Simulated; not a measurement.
# MgCl2O2H4, r2SCAN: a self-consistent calculation at fixed positions

Program: an electronic-structure code (development build), plane waves with its own PAW datasets. The cell matches entry 2102790 of the Crystallography Open Database, at 1.030 times its volume per atom.

## Input

Lengths are in Å, energies in eV and positions fractional. Keys for the starting density, mixing and convergence are left out.

```yaml
crystal:
  lattice:
    - [3.750361, 4.328828, 0.0]
    - [3.750361, -4.328828, 0.0]
    - [0.54998, 0.0, -3.64518]
  atoms:
    - { symbol: Mg, position: [0.0, 0.0, 0.0] }
    - { symbol: Cl, position: [0.23723, 0.23723, 0.4412] }
    - { symbol: Cl, position: [0.76277, 0.76277, 0.5588] }
    - { symbol: O, position: [0.2342, 0.7658, 0.0] }
    - { symbol: O, position: [0.7658, 0.2342, 0.0] }
    - { symbol: H, position: [0.40955, 0.80195, 0.977] }
    - { symbol: H, position: [0.19805, 0.59045, 0.023] }
    - { symbol: H, position: [0.59045, 0.19805, 0.023] }
    - { symbol: H, position: [0.80195, 0.40955, 0.977] }
kpoints:
  mp_grid: { grid: [3, 3, 5], shift: [0.0, 0.0, 0.5] }
magnetization:
  spin_polarized: false
scf:
  occupations: { method: fermi_dirac }
  lower_state_search: "off"
hamiltonian:
  pseudopotentials: { kind: paw }
  xc: r2scan
basis:
  ecutwfc: 500
```

## Result

- Free energy: -5301.9566 eV per cell, -589.1063 eV per atom (its zero depends on the PAW datasets)
- Energy extrapolated to zero smearing: -5301.9566 eV per cell
- Valence electrons: 40
- k-points at the start of the run: 16
- Spin: not polarised

Electrons near each atom are the smooth valence density's integral over a sphere (radii in Å: Mg 1.40, Cl 1.28, O 0.95, H 0.66). The spheres may overlap, only waves up to 11 Å⁻¹ are summed, and the values aren't ionic charges.

| Atom | Electrons |
|---|---|
| Mg 1 | 9.19 |
| Cl 2 | 6.27 |
| Cl 3 | 6.27 |
| O 4 | 6.01 |
| O 5 | 6.01 |
| H 6 | 0.98 |
| H 7 | 0.98 |
| H 8 | 0.98 |
| H 9 | 0.98 |

Long-wave Fourier components of the smooth valence density, as its integral over the cell times exp(-iG·r), in electrons:

| h k l | d, Å | Re | Im |
|---|---|---|---|
| 0 1 0 | 5.633 | 9.91 | 0.00 |
| 1 0 0 | 5.633 | 9.91 | 0.00 |
| 1 -1 0 | 4.329 | 5.78 | 0.00 |
| 1 1 0 | 3.708 | 9.54 | 0.00 |
| 0 0 1 | 3.645 | 11.2 | 0.00 |
| 0 1 1 | 3.232 | 4.18 | 0.00 |
| 1 0 1 | 3.232 | 4.18 | 0.00 |
| 0 1 -1 | 2.913 | 9.36 | 0.00 |
| 1 0 -1 | 2.913 | 9.36 | 0.00 |
| 1 1 1 | 2.818 | 21.9 | 0.00 |
| 0 2 0 | 2.816 | -8.49 | 0.00 |
| 2 0 0 | 2.816 | -8.49 | 0.00 |
| 1 -1 1 | 2.788 | -8.78 | 0.00 |
| 1 -1 -1 | 2.788 | -8.78 | 0.00 |

This state isn't known to be the ground state.
